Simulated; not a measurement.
# Zn8Cl4N4, r2SCAN: a self-consistent calculation at fixed positions

Program: an electronic-structure code (development build), plane waves with its own PAW datasets. The cell is strained, with displaced atoms. It was generated, and needn't be a real material.

## Input

Lengths are in Å, energies in eV and positions fractional. Keys for the starting density, mixing and convergence are left out.

```yaml
crystal:
  lattice:
    - [6.305658, -0.067599, -0.105359]
    - [-0.081445, 6.834971, -0.307351]
    - [-0.101977, -0.246912, 5.867937]
  atoms:
    - { symbol: Zn, position: [0.381377, 0.340287, 0.675536] }
    - { symbol: Zn, position: [0.640333, 0.681501, 0.173755] }
    - { symbol: Zn, position: [0.113503, 0.833659, 0.179668] }
    - { symbol: Zn, position: [0.888086, 0.196241, 0.669392] }
    - { symbol: Zn, position: [0.044092, 0.454102, 0.311591] }
    - { symbol: Zn, position: [0.979352, 0.546729, 0.827877] }
    - { symbol: Zn, position: [0.46947, 0.975103, 0.848541] }
    - { symbol: Zn, position: [0.514344, 0.054416, 0.324111] }
    - { symbol: Cl, position: [0.583411, 0.624685, 0.616361] }
    - { symbol: Cl, position: [0.408137, 0.38497, 0.122162] }
    - { symbol: Cl, position: [0.925357, 0.115418, 0.135911] }
    - { symbol: Cl, position: [0.078253, 0.878098, 0.606655] }
    - { symbol: "N", position: [0.068453, 0.369667, 0.602122] }
    - { symbol: "N", position: [0.915797, 0.63841, 0.140171] }
    - { symbol: "N", position: [0.44482, 0.878219, 0.116302] }
    - { symbol: "N", position: [0.566361, 0.117171, 0.64109] }
kpoints:
  mp_grid: { grid: [3, 3, 3], shift: [0.5, 0.5, 0.5] }
magnetization:
  spin_polarized: false
scf:
  occupations: { method: fermi_dirac }
  lower_state_search: "off"
hamiltonian:
  pseudopotentials: { kind: paw }
  xc: r2scan
basis:
  ecutwfc: 500
```

## Result

- Free energy: -32486.4443 eV per cell, -2030.4028 eV per atom (its zero depends on the PAW datasets)
- Energy extrapolated to zero smearing: -32486.4443 eV per cell
- Valence electrons: 144
- k-points at the start of the run: 14
- Spin: not polarised

Electrons near each atom are the smooth valence density's integral over a sphere (radii in Å: Zn 1.40, Cl 1.28, N 1.02). The spheres may overlap, only waves up to 11 Å⁻¹ are summed, and the values aren't ionic charges.

| Atom | Electrons |
|---|---|
| Zn 1 | 11.55 |
| Zn 2 | 11.95 |
| Zn 3 | 11.75 |
| Zn 4 | 11.89 |
| Zn 5 | 11.88 |
| Zn 6 | 11.75 |
| Zn 7 | 12.26 |
| Zn 8 | 12.22 |
| Cl 9 | 6.26 |
| Cl 10 | 6.27 |
| Cl 11 | 6.29 |
| Cl 12 | 6.26 |
| N 13 | 5.18 |
| N 14 | 5.16 |
| N 15 | 5.21 |
| N 16 | 5.05 |

Long-wave Fourier components of the smooth valence density, as its integral over the cell times exp(-iG·r), in electrons:

| h k l | d, Å | Re | Im |
|---|---|---|---|
| 0 1 0 | 6.814 | -0.43 | -1.29 |
| 1 0 0 | 6.301 | 1.34 | -1.37 |
| 0 0 1 | 5.848 | 0.69 | -2.74 |
| 1 -1 0 | 4.685 | -20.0 | -1.37 |
| 0 1 -1 | 4.643 | -19.2 | 21.9 |
| 1 1 0 | 4.570 | -25.5 | 1.25 |
| 1 0 -1 | 4.365 | -1.95 | 2.81 |
| 0 1 1 | 4.258 | 23.1 | 17.2 |
| 1 0 1 | 4.212 | -1.84 | -0.91 |
| 1 1 -1 | 3.758 | -0.44 | -7.67 |
| 1 -1 1 | 3.718 | -5.34 | -9.86 |
| 1 -1 -1 | 3.598 | 2.94 | -5.24 |
| 1 1 1 | 3.462 | -6.70 | -3.43 |
| 0 2 0 | 3.407 | 10.1 | 0.63 |

This state isn't known to be the ground state.
